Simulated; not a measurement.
# N, r2SCAN: a self-consistent calculation at fixed positions

Program: an electronic-structure code (development build), plane waves with its own PAW datasets. The system is an isolated atom, molecule or cluster in a periodic box.

## Input

Lengths are in Å, energies in eV and positions fractional. Keys for the starting density, mixing and convergence are left out.

```yaml
crystal:
  lattice:
    - [10.180791, 0.0, 0.0]
    - [0.0, 10.506586, 0.0]
    - [0.0, 0.0, 8.599745]
  atoms:
    - { symbol: "N", position: [0.328172, 0.444452, 0.141685] }
kpoints:
  mp_grid: { grid: [1, 1, 1], shift: [0.0, 0.0, 0.0] }
magnetization:
  spin_polarized: false
scf:
  occupations: { method: fermi_dirac }
  lower_state_search: "off"
hamiltonian:
  pseudopotentials: { kind: paw }
  xc: r2scan
basis:
  ecutwfc: 500
```

## Result

- Free energy: -376.1282 eV per cell, -376.1282 eV per atom (its zero depends on the PAW datasets)
- Energy extrapolated to zero smearing: -375.9203 eV per cell
- Valence electrons: 5
- k-points at the start of the run: 1
- Spin: not polarised

Electrons near each atom are the smooth valence density's integral over a sphere (radii in Å: N 1.02). The spheres may overlap, only waves up to 11 Å⁻¹ are summed, and the values aren't ionic charges.

| Atom | Electrons |
|---|---|
| N 1 | 3.99 |

Long-wave Fourier components of the smooth valence density, as its integral over the cell times exp(-iG·r), in electrons:

| h k l | d, Å | Re | Im |
|---|---|---|---|
| 0 1 0 | 10.507 | -4.50 | -1.64 |
| 1 0 0 | 10.181 | -2.25 | -4.22 |
| 0 0 1 | 8.600 | 2.95 | -3.65 |
| 1 1 0 | 7.311 | 0.65 | 4.54 |
| 1 -1 0 | 7.311 | 3.42 | 3.06 |
| 0 1 1 | 6.655 | -3.86 | 2.32 |
| 0 1 -1 | 6.655 | -1.47 | -4.26 |
| 1 0 1 | 6.570 | -4.41 | -0.85 |
| 1 0 -1 | 6.570 | 1.75 | -4.14 |
| 1 1 1 | 5.570 | 3.71 | 2.21 |
| 1 1 -1 | 5.570 | -2.94 | 3.16 |
| 1 -1 1 | 5.570 | 4.26 | -0.69 |
| 1 -1 -1 | 5.570 | -0.22 | 4.31 |
| 0 2 0 | 5.253 | 3.25 | 2.72 |

This state isn't known to be the ground state.
